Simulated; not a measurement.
# Ir3LaSn2, a composed functional: a self-consistent calculation at fixed positions

Program: an electronic-structure code (development build), plane waves with its own PAW datasets. The cell is a known structure type with other elements put in, then strained and with its atoms displaced. It was generated, and needn't be a real material.

## Input

Lengths are in Å, energies in eV and positions fractional. Keys for the starting density, mixing and convergence are left out.

```yaml
crystal:
  lattice:
    - [5.686315, 0.32036, 0.081644]
    - [-2.565718, 5.079941, -0.094264]
    - [0.057069, -0.043135, 4.256275]
  atoms:
    - { symbol: Ir, position: [0.455192, 0.90618, 0.54896] }
    - { symbol: Ir, position: [0.501444, 0.502346, 0.447272] }
    - { symbol: Ir, position: [0.977393, 0.511836, 0.565455] }
    - { symbol: La, position: [0.033598, 0.039158, 0.875813] }
    - { symbol: Sn, position: [0.37188, 0.60117, 0.981755] }
    - { symbol: Sn, position: [0.699519, 0.350902, 0.041603] }
kpoints:
  mp_grid: { grid: [4, 4, 4], shift: [0.5, 0.5, 0.0] }
magnetization:
  spin_polarized: false
scf:
  occupations: { method: fermi_dirac }
  lower_state_search: "off"
hamiltonian:
  pseudopotentials: { kind: paw }
  xc: { exchange: r2scan, correlation: pbe }
basis:
  ecutwfc: 500
```

## Result

- Free energy: -54179.6004 eV per cell, -9029.9334 eV per atom (its zero depends on the PAW datasets)
- Energy extrapolated to zero smearing: -54179.5417 eV per cell
- Valence electrons: 90
- k-points at the start of the run: 32
- Spin: not polarised

Electrons near each atom are the smooth valence density's integral over a sphere (radii in Å: Ir 1.40, La 1.40, Sn 1.40). The spheres may overlap, only waves up to 11 Å⁻¹ are summed, and the values aren't ionic charges.

| Atom | Electrons |
|---|---|
| Ir 1 | 16.09 |
| Ir 2 | 16.58 |
| Ir 3 | 16.08 |
| La 4 | 8.20 |
| Sn 5 | 12.94 |
| Sn 6 | 12.69 |

Long-wave Fourier components of the smooth valence density, as its integral over the cell times exp(-iG·r), in electrons:

| h k l | d, Å | Re | Im |
|---|---|---|---|
| 1 0 0 | 5.220 | -17.9 | -0.78 |
| 0 1 0 | 5.215 | -25.1 | 4.87 |
| 1 -1 0 | 4.761 | -10.7 | 3.44 |
| 0 0 1 | 4.254 | -11.7 | 7.93 |
| 0 1 -1 | 3.334 | 6.60 | -15.0 |
| 1 0 1 | 3.324 | 8.83 | 10.6 |
| 1 0 -1 | 3.272 | 0.91 | -5.47 |
| 0 1 1 | 3.260 | -1.10 | -3.43 |
| 1 -1 1 | 3.229 | 5.55 | -5.54 |
| 1 1 0 | 3.119 | 13.2 | -12.1 |
| 1 -1 -1 | 3.118 | 11.0 | 7.00 |
| 2 -1 0 | 2.830 | 6.66 | -12.6 |
| 1 -2 0 | 2.828 | 8.37 | 4.19 |
| 2 0 0 | 2.610 | 20.7 | 8.65 |

This state isn't known to be the ground state.
